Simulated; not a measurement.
# Ge2Zr2Se2, PBE: a self-consistent calculation at fixed positions

Program: an electronic-structure code (development build), plane waves with its own PAW datasets. The cell is strained, with displaced atoms. It was generated, and needn't be a real material.

## Input

Lengths are in Å, energies in eV and positions fractional. Keys for the starting density, mixing and convergence are left out.

```yaml
crystal:
  lattice:
    - [3.760717, -0.011435, -0.02104]
    - [-0.011435, 3.671077, -0.043652]
    - [-0.046984, -0.097477, 8.332428]
  atoms:
    - { symbol: Ge, position: [0.051312, 0.975114, 0.036573] }
    - { symbol: Ge, position: [0.472514, 0.502834, 0.999295] }
    - { symbol: Zr, position: [0.924619, 0.447883, 0.235902] }
    - { symbol: Zr, position: [0.558079, 0.974656, 0.703743] }
    - { symbol: Se, position: [0.030811, 0.396131, 0.635395] }
    - { symbol: Se, position: [0.569405, 0.979042, 0.340157] }
kpoints:
  mp_grid: { grid: [5, 5, 2], shift: [0.5, 0.0, 0.5] }
magnetization:
  spin_polarized: false
scf:
  occupations: { method: fermi_dirac }
  lower_state_search: "off"
hamiltonian:
  pseudopotentials: { kind: paw }
  xc: pbe
basis:
  ecutwfc: 420
```

## Result

- Free energy: -27898.3869 eV per cell, -4649.7312 eV per atom (its zero depends on the PAW datasets)
- Energy extrapolated to zero smearing: -27898.3591 eV per cell
- Valence electrons: 84
- k-points at the start of the run: 25
- Spin: not polarised

Electrons near each atom are the smooth valence density's integral over a sphere (radii in Å: Ge 1.40, Zr 1.40, Se 1.40). The spheres may overlap, only waves up to 11 Å⁻¹ are summed, and the values aren't ionic charges.

| Atom | Electrons |
|---|---|
| Ge 1 | 13.38 |
| Ge 2 | 13.24 |
| Zr 3 | 10.54 |
| Zr 4 | 10.05 |
| Se 5 | 15.32 |
| Se 6 | 15.40 |

Long-wave Fourier components of the smooth valence density, as its integral over the cell times exp(-iG·r), in electrons:

| h k l | d, Å | Re | Im |
|---|---|---|---|
| 0 0 1 | 8.330 | 5.91 | -4.77 |
| 0 0 2 | 4.165 | -0.32 | -11.9 |
| 1 0 0 | 3.760 | 0.30 | 3.67 |
| 0 1 0 | 3.670 | 2.50 | -5.23 |
| 1 0 -1 | 3.442 | -6.20 | -9.88 |
| 1 0 1 | 3.413 | 5.85 | -3.22 |
| 0 1 -1 | 3.388 | -6.89 | 11.6 |
| 0 1 1 | 3.330 | 0.88 | -1.42 |
| 1 0 -2 | 2.807 | 6.64 | 10.9 |
| 0 1 -2 | 2.787 | 3.02 | -8.67 |
| 0 0 3 | 2.777 | 37.7 | 0.33 |
| 1 0 2 | 2.776 | -4.86 | -30.7 |
| 0 1 2 | 2.722 | -10.4 | 13.9 |
| 1 -1 0 | 2.635 | -7.52 | 12.1 |

This state isn't known to be the ground state.
